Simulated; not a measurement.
# F6Al2, a composed functional: a self-consistent calculation at fixed positions

Program: an electronic-structure code (development build), plane waves with its own PAW datasets. The cell is a crystal's, with a point defect. It was generated, and needn't be a real material.

## Input

Lengths are in Å, energies in eV and positions fractional. Keys for the starting density, mixing and convergence are left out.

```yaml
crystal:
  lattice:
    - [2.527475, -4.41566, -0.027907]
    - [0.002368, 2.875947, -4.066175]
    - [2.718968, 4.391351, 0.007949]
  atoms:
    - { symbol: F, position: [0.247943, 0.777364, 0.732743] }
    - { symbol: Al, position: [0.77003, 0.237416, 0.293511] }
    - { symbol: F, position: [0.448897, 0.022538, 0.003424] }
    - { symbol: F, position: [0.987343, 0.407211, 0.998944] }
    - { symbol: Al, position: [0.573208, 0.562127, 0.00863] }
    - { symbol: F, position: [0.062645, 0.496348, 0.487535] }
    - { symbol: F, position: [0.486745, 0.058383, 0.51843] }
    - { symbol: F, position: [0.93294, 0.948485, 0.488235] }
kpoints:
  mp_grid: { grid: [4, 5, 4], shift: [0.0, 0.5, 0.5] }
magnetization:
  spin_polarized: false
scf:
  occupations: { method: cold, width: 0.2489 }
  lower_state_search: "off"
hamiltonian:
  pseudopotentials: { kind: paw }
  xc: { exchange: { slater: 0.3, rpbe: 0.7 }, correlation: pbesol }
basis:
  ecutwfc: 420
```

## Result

- Free energy: -5876.9652 eV per cell, -734.6207 eV per atom (its zero depends on the PAW datasets)
- Energy extrapolated to zero smearing: -5876.9718 eV per cell
- Valence electrons: 48
- k-points at the start of the run: 40
- Spin: not polarised

Electrons near each atom are the smooth valence density's integral over a sphere (radii in Å: F 0.96, Al 1.40). The spheres may overlap, only waves up to 11 Å⁻¹ are summed, and the values aren't ionic charges.

| Atom | Electrons |
|---|---|
| F 1 | 6.63 |
| Al 2 | 5.17 |
| F 3 | 6.69 |
| F 4 | 6.65 |
| Al 5 | 1.93 |
| F 6 | 6.77 |
| F 7 | 6.67 |
| F 8 | 6.80 |

Long-wave Fourier components of the smooth valence density, as the integral over the cell of the density times exp(-iG·r), in electrons:

| h k l | d, Å | Re | Im |
|---|---|---|---|
| 0 0 1 | 4.284 | -6.12 | 4.35 |
| 1 0 0 | 4.202 | 4.98 | -6.25 |
| 1 -1 -1 | 4.118 | -5.93 | 5.13 |
| 0 1 0 | 4.078 | 6.51 | 0.36 |
| 0 1 1 | 3.613 | -11.1 | -2.43 |
| 1 -1 0 | 3.610 | -21.2 | -0.48 |
| 1 0 -1 | 3.606 | -12.1 | 0.88 |
| 1 0 1 | 2.623 | 0.82 | -1.49 |
| 1 -1 -2 | 2.580 | -6.34 | -0.58 |
| 0 1 -1 | 2.559 | 0.84 | -4.94 |
| 2 -1 -1 | 2.543 | -1.50 | -2.86 |
| 1 1 0 | 2.525 | -9.16 | 1.71 |
| 1 -2 -1 | 2.490 | -3.20 | 1.76 |
| 0 1 2 | 2.224 | 3.96 | -8.72 |

This state isn't known to be the ground state.
